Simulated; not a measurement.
# Nd2Cu2F2S2, a composed functional: a self-consistent calculation at fixed positions

Program: an electronic-structure code (development build), plane waves with its own PAW datasets. The cell is a known structure type with other elements put in, then strained and with its atoms displaced. It was generated, and needn't be a real material.

## Input

Lengths are in Å, energies in eV and positions fractional. Keys for the starting density, mixing and convergence are left out.

```yaml
crystal:
  lattice:
    - [4.123222, -0.015333, -0.020672]
    - [-0.015333, 4.037845, -0.002529]
    - [-0.04445, -0.005439, 8.765262]
  atoms:
    - { symbol: Nd, position: [0.198252, 0.242413, 0.133909] }
    - { symbol: Nd, position: [0.732817, 0.770549, 0.8339] }
    - { symbol: Cu, position: [0.289995, 0.735551, 0.504492] }
    - { symbol: Cu, position: [0.733663, 0.228832, 0.500715] }
    - { symbol: F, position: [0.280266, 0.781199, 0.011896] }
    - { symbol: F, position: [0.742765, 0.252639, 0.006991] }
    - { symbol: S, position: [0.233759, 0.263794, 0.64926] }
    - { symbol: S, position: [0.737968, 0.744048, 0.367237] }
kpoints:
  mp_grid: { grid: [5, 5, 2], shift: [0.5, 0.0, 0.5] }
magnetization:
  spin_polarized: false
scf:
  occupations: { method: methfessel_paxton, width: 0.0425 }
  lower_state_search: "off"
hamiltonian:
  pseudopotentials: { kind: paw }
  xc:
    exchange: { pbe: { weight: 1.0, kappa: 0.534, mu: 0.1247 } }
    correlation: lyp
total_charge: -1
basis:
  ecutwfc: 420
```

## Result

- Free energy: -30951.3094 eV per cell, -3868.9137 eV per atom (its zero depends on the PAW datasets)
- Energy extrapolated to zero smearing: -30951.3105 eV per cell
- Valence electrons: 93
- k-points at the start of the run: 25
- Spin: not polarised

Electrons near each atom are the smooth valence density's integral over a sphere (radii in Å: Nd 1.40, Cu 1.40, F 0.96, S 1.32). The spheres may overlap, only waves up to 11 Å⁻¹ are summed, and the values aren't ionic charges.

| Atom | Electrons |
|---|---|
| Nd 1 | 11.80 |
| Nd 2 | 11.65 |
| Cu 3 | 18.77 |
| Cu 4 | 18.73 |
| F 5 | 6.76 |
| F 6 | 6.76 |
| S 7 | 5.45 |
| S 8 | 5.49 |

Long-wave Fourier components of the smooth valence density, as its integral over the cell times exp(-iG·r), in electrons:

| h k l | d, Å | Re | Im |
|---|---|---|---|
| 0 0 1 | 8.765 | -15.4 | 1.66 |
| 0 0 2 | 4.383 | 38.0 | -3.54 |
| 1 0 0 | 4.123 | -5.12 | 0.97 |
| 0 1 0 | 4.038 | 2.87 | -0.09 |
| 1 0 -1 | 3.745 | 12.9 | 0.59 |
| 1 0 1 | 3.716 | -1.78 | -4.01 |
| 0 1 -1 | 3.669 | 9.32 | -2.22 |
| 0 1 1 | 3.666 | -6.42 | -1.49 |
| 1 0 -2 | 3.018 | 11.9 | 1.31 |
| 1 0 2 | 2.988 | -24.3 | -4.29 |
| 0 1 -2 | 2.971 | 17.4 | -2.51 |
| 0 1 2 | 2.968 | -15.0 | -1.63 |
| 0 0 3 | 2.922 | -25.6 | -4.86 |
| 1 -1 0 | 2.896 | -21.3 | 8.73 |

This state isn't known to be the ground state.
